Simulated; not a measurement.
# Li2O4Mn2, r2SCAN +U: a self-consistent calculation at fixed positions

Program: an electronic-structure code (development build), plane waves with its own PAW datasets. The cell is a known structure type with other elements put in, at an estimated volume. It was generated, and needn't be a real material.

## Input

Lengths are in Å, energies in eV and positions fractional. Keys for the starting density, mixing and convergence are left out.

```yaml
crystal:
  lattice:
    - [3.00023782, 1.29784164, 0.0]
    - [2.94942791, 0.0, -4.95419958]
    - [-0.05080992, 3.89352493, -4.95419958]
  atoms:
    - { symbol: Li, position: [0.25, 0.25, 0.25] }
    - { symbol: Li, position: [0.75, 0.75, 0.75] }
    - { symbol: O, position: [0.0001, 0.8894, 0.3333] }
    - { symbol: O, position: [0.5001, 0.3894, 0.8333] }
    - { symbol: O, position: [0.4999, 0.6106, 0.1667] }
    - { symbol: O, position: [0.9999, 0.1106, 0.6667] }
    - { symbol: Mn, position: [0.0, 0.0, 0.0], spin: 4.5 }
    - { symbol: Mn, position: [0.5, 0.5, 0.5], spin: -4.5 }
kpoints:
  mp_grid: { grid: [6, 5, 4], shift: [0.0, 0.0, 0.5] }
magnetization:
  spin_polarized: true
scf:
  occupations: { method: fermi_dirac, width: 0.0232 }
hamiltonian:
  pseudopotentials: { kind: paw }
  xc: r2scan
  hubbard:
    projectors: all-electron-ortho-atomic
    sites: [{ species: Mn, l: d, u_eff: 6.7 }]
basis:
  ecutwfc: 500
```

## Result

- Free energy: -10490.5275 eV per cell, -1311.3159 eV per atom (its zero depends on the PAW datasets)
- Energy extrapolated to zero smearing: -10490.5275 eV per cell
- Valence electrons: 60
- k-points at the start of the run: 60
- Spin: collinear
- Total spin moment of the cell: about 0.0 μB

Electrons near each atom are the smooth valence density's integral over a sphere (radii in Å: Li 1.40, O 0.95, Mn 1.40). The spheres may overlap, only waves up to 11 Å⁻¹ are summed, and the values aren't ionic charges. The spin moments are the program's own, from other spheres that don't overlap.

| Atom | Electrons | Spin moment, μB |
|---|---|---|
| Li 1 | 2.88 | 0.00 |
| Li 2 | 2.88 | 0.00 |
| O 3 | 5.96 | -0.02 |
| O 4 | 5.96 | 0.02 |
| O 5 | 5.96 | 0.02 |
| O 6 | 5.96 | -0.02 |
| Mn 7 | 16.83 | 3.07 |
| Mn 8 | 16.83 | -3.07 |

Long-wave Fourier components of the smooth valence density, as its integral over the cell times exp(-iG·r), in electrons:

| h k l | d, Å | Re | Im |
|---|---|---|---|
| 0 1 1 | 4.954 | 24.3 | 0.00 |
| 1 1 0 | 3.000 | 30.9 | 0.00 |
| 1 0 -1 | 2.578 | 13.8 | 0.00 |
| 1 2 1 | 2.555 | 34.2 | 0.00 |
| 0 2 2 | 2.477 | 6.48 | 0.00 |
| 0 0 2 | 2.318 | 6.43 | 0.00 |
| 1 0 1 | 2.318 | 6.43 | 0.00 |
| 0 1 -1 | 2.314 | 6.46 | 0.00 |
| 1 1 2 | 2.314 | 6.46 | 0.00 |
| 0 1 3 | 1.936 | 26.5 | 0.00 |
| 1 -1 0 | 1.936 | 26.5 | 0.00 |
| 0 2 0 | 1.928 | 13.6 | 0.00 |
| 1 2 3 | 1.928 | 13.6 | 0.00 |
| 1 -1 -2 | 1.920 | 0.65 | 0.00 |

This state isn't known to be the ground state.
